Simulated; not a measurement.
# F3Lu, a composed functional: a self-consistent calculation at fixed positions

Program: an electronic-structure code (development build), plane waves with its own PAW datasets. The cell is a known structure type with other elements put in, then strained and with its atoms displaced. It was generated, and needn't be a real material.

## Input

Lengths are in Å, energies in eV and positions fractional. Keys for the starting density, mixing and convergence are left out.

```yaml
crystal:
  lattice:
    - [3.755911, 0.000791, 0.010788]
    - [0.000791, 3.621791, 0.01118]
    - [0.010788, 0.01118, 3.726183]
  atoms:
    - { symbol: F, position: [0.993145, 0.519716, 0.520892] }
    - { symbol: F, position: [0.506282, 0.001104, 0.498455] }
    - { symbol: F, position: [0.517044, 0.505251, 0.001667] }
    - { symbol: Lu, position: [0.002788, 0.023931, 0.999918] }
kpoints:
  mp_grid: { grid: [5, 5, 5], shift: [0.0, 0.5, 0.5] }
magnetization:
  spin_polarized: false
scf:
  occupations: { method: fermi_dirac }
  lower_state_search: "off"
hamiltonian:
  pseudopotentials: { kind: paw }
  xc: { exchange: r2scan, correlation: pbe }
basis:
  ecutwfc: 500
```

## Result

- Free energy: -17176.5653 eV per cell, -4294.1413 eV per atom (its zero depends on the PAW datasets)
- Energy extrapolated to zero smearing: -17176.5653 eV per cell
- Valence electrons: 46
- k-points at the start of the run: 63
- Spin: not polarised

Electrons near each atom are the smooth valence density's integral over a sphere (radii in Å: F 0.96, Lu 1.40). The spheres may overlap, only waves up to 11 Å⁻¹ are summed, and the values aren't ionic charges.

| Atom | Electrons |
|---|---|
| F 1 | 6.73 |
| F 2 | 6.72 |
| F 3 | 6.72 |
| Lu 4 | 22.35 |

Long-wave Fourier components of the smooth valence density, as its integral over the cell times exp(-iG·r), in electrons:

| h k l | d, Å | Re | Im |
|---|---|---|---|
| 1 0 0 | 3.756 | 12.8 | 0.83 |
| 0 0 1 | 3.726 | 12.8 | 0.69 |
| 0 1 0 | 3.622 | 12.4 | -1.91 |
| 1 0 1 | 2.653 | 10.9 | 0.66 |
| 1 0 -1 | 2.638 | 10.9 | -0.93 |
| 1 1 0 | 2.608 | 10.4 | -2.68 |
| 1 -1 0 | 2.607 | 10.6 | 1.02 |
| 0 1 1 | 2.605 | 10.3 | -3.44 |
| 0 1 -1 | 2.589 | 10.4 | -2.11 |
| 1 1 1 | 2.145 | 26.1 | -3.98 |
| 1 -1 -1 | 2.136 | 26.1 | 2.58 |
| 1 -1 1 | 2.135 | 26.2 | 1.46 |
| 1 1 -1 | 2.128 | 26.0 | -2.83 |
| 2 0 0 | 1.878 | 22.8 | -1.18 |

This state isn't known to be the ground state.
